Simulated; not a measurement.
# Ce2As2B2, PBE: a self-consistent calculation at fixed positions

Program: an electronic-structure code (development build), plane waves with its own PAW datasets. The cell is a known structure type with other elements put in, then strained and with its atoms displaced. It was generated, and needn't be a real material.

## Input

Lengths are in Å, energies in eV and positions fractional. Keys for the starting density, mixing and convergence are left out.

```yaml
crystal:
  lattice:
    - [3.636484, -0.005941, 0.010815]
    - [1.831143, -7.875778, -0.006781]
    - [-0.010479, -0.005438, -3.55437]
  atoms:
    - { symbol: Ce, position: [0.911368, 0.178288, 0.740365] }
    - { symbol: Ce, position: [0.087858, 0.815206, 0.245639] }
    - { symbol: As, position: [0.308433, 0.40128, 0.235917] }
    - { symbol: As, position: [0.695597, 0.602094, 0.758328] }
    - { symbol: B, position: [0.468308, 0.067338, 0.244785] }
    - { symbol: B, position: [0.532816, 0.931398, 0.750148] }
kpoints:
  mp_grid: { grid: [5, 3, 5], shift: [0.5, 0.5, 0.0] }
magnetization:
  spin_polarized: false
scf:
  occupations: { method: fermi_dirac }
  lower_state_search: "off"
hamiltonian:
  pseudopotentials: { kind: paw }
  xc: pbe
basis:
  ecutwfc: 420
```

## Result

- Free energy: -23176.7072 eV per cell, -3862.7845 eV per atom (its zero depends on the PAW datasets)
- Energy extrapolated to zero smearing: -23176.5796 eV per cell
- Valence electrons: 60
- k-points at the start of the run: 38
- Spin: not polarised

Electrons near each atom are the smooth valence density's integral over a sphere (radii in Å: Ce 1.40, As 1.40, B 1.15). The spheres may overlap, only waves up to 11 Å⁻¹ are summed, and the values aren't ionic charges.

| Atom | Electrons |
|---|---|
| Ce 1 | 9.54 |
| Ce 2 | 9.54 |
| As 3 | 13.94 |
| As 4 | 13.97 |
| B 5 | 2.74 |
| B 6 | 2.75 |

Long-wave Fourier components of the smooth valence density, as its integral over the cell times exp(-iG·r), in electrons:

| h k l | d, Å | Re | Im |
|---|---|---|---|
| 0 1 0 | 7.873 | -9.12 | 0.44 |
| 0 2 0 | 3.936 | 1.00 | -0.50 |
| 0 0 1 | 3.554 | 1.43 | 0.02 |
| 1 1 0 | 3.546 | 0.43 | 0.37 |
| 1 0 0 | 3.541 | -1.04 | 0.14 |
| 0 1 1 | 3.243 | -5.59 | 0.48 |
| 0 1 -1 | 3.236 | 3.16 | -0.11 |
| 1 2 0 | 2.994 | 12.3 | -0.60 |
| 1 -1 0 | 2.985 | 13.4 | 0.00 |
| 0 2 1 | 2.642 | 21.5 | 0.37 |
| 0 2 -1 | 2.634 | -20.5 | 0.67 |
| 0 3 0 | 2.624 | -0.21 | -0.59 |
| 1 1 -1 | 2.517 | -21.2 | 0.79 |
| 1 0 -1 | 2.517 | 19.5 | -0.63 |

This state isn't known to be the ground state.
